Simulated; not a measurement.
# Cd2C2, PBE: a self-consistent calculation at fixed positions

Program: an electronic-structure code (development build), plane waves with its own PAW datasets. The cell is disordered. It was generated, and needn't be a real material.

## Input

Lengths are in Å, energies in eV and positions fractional. Keys for the starting density, mixing and convergence are left out.

```yaml
crystal:
  lattice:
    - [5.486654, -0.126915, 0.482266]
    - [-0.63015, 4.417682, -0.203639]
    - [0.381005, 0.084157, 4.992035]
  atoms:
    - { symbol: Cd, position: [0.684484, 0.15309, 0.122455] }
    - { symbol: Cd, position: [0.200689, 0.57668, 0.337205] }
    - { symbol: C, position: [0.176058, 0.049517, 0.788351] }
    - { symbol: C, position: [0.723073, 0.64349, 0.710269] }
kpoints:
  mp_grid: { grid: [4, 4, 4], shift: [0.5, 0.0, 0.5] }
magnetization:
  spin_polarized: false
scf:
  occupations: { method: fermi_dirac, width: 0.0325 }
  lower_state_search: "off"
hamiltonian:
  pseudopotentials: { kind: paw }
  xc: pbe
basis:
  ecutwfc: 420
```

## Result

- Free energy: -16997.4049 eV per cell, -4249.3512 eV per atom (its zero depends on the PAW datasets)
- Energy extrapolated to zero smearing: -16997.3969 eV per cell
- Valence electrons: 48
- k-points at the start of the run: 32
- Spin: not polarised

Electrons near each atom are the smooth valence density's integral over a sphere (radii in Å: Cd 1.40, C 1.06). The spheres may overlap, only waves up to 11 Å⁻¹ are summed, and the values aren't ionic charges.

| Atom | Electrons |
|---|---|
| Cd 1 | 18.43 |
| Cd 2 | 18.42 |
| C 3 | 2.91 |
| C 4 | 2.92 |

Long-wave Fourier components of the smooth valence density, as its integral over the cell times exp(-iG·r), in electrons:

| h k l | d, Å | Re | Im |
|---|---|---|---|
| 1 0 0 | 5.363 | -0.72 | -0.31 |
| 0 0 1 | 4.940 | 3.31 | -19.9 |
| 0 1 0 | 4.404 | -4.11 | -4.34 |
| 1 0 1 | 3.959 | -9.51 | 17.7 |
| 1 -1 0 | 3.713 | -21.4 | 10.4 |
| 1 0 -1 | 3.377 | -3.33 | 14.6 |
| 0 1 -1 | 3.308 | 16.9 | -18.4 |
| 0 1 1 | 3.267 | 9.65 | -6.54 |
| 1 1 0 | 3.160 | 8.46 | 21.6 |
| 1 -1 1 | 3.156 | 8.10 | 18.1 |
| 1 -1 -1 | 2.810 | -16.0 | -22.5 |
| 1 1 1 | 2.770 | 25.4 | -6.26 |
| 2 0 0 | 2.682 | -21.3 | -18.3 |
| 1 1 -1 | 2.566 | -16.2 | 8.03 |

This state isn't known to be the ground state.
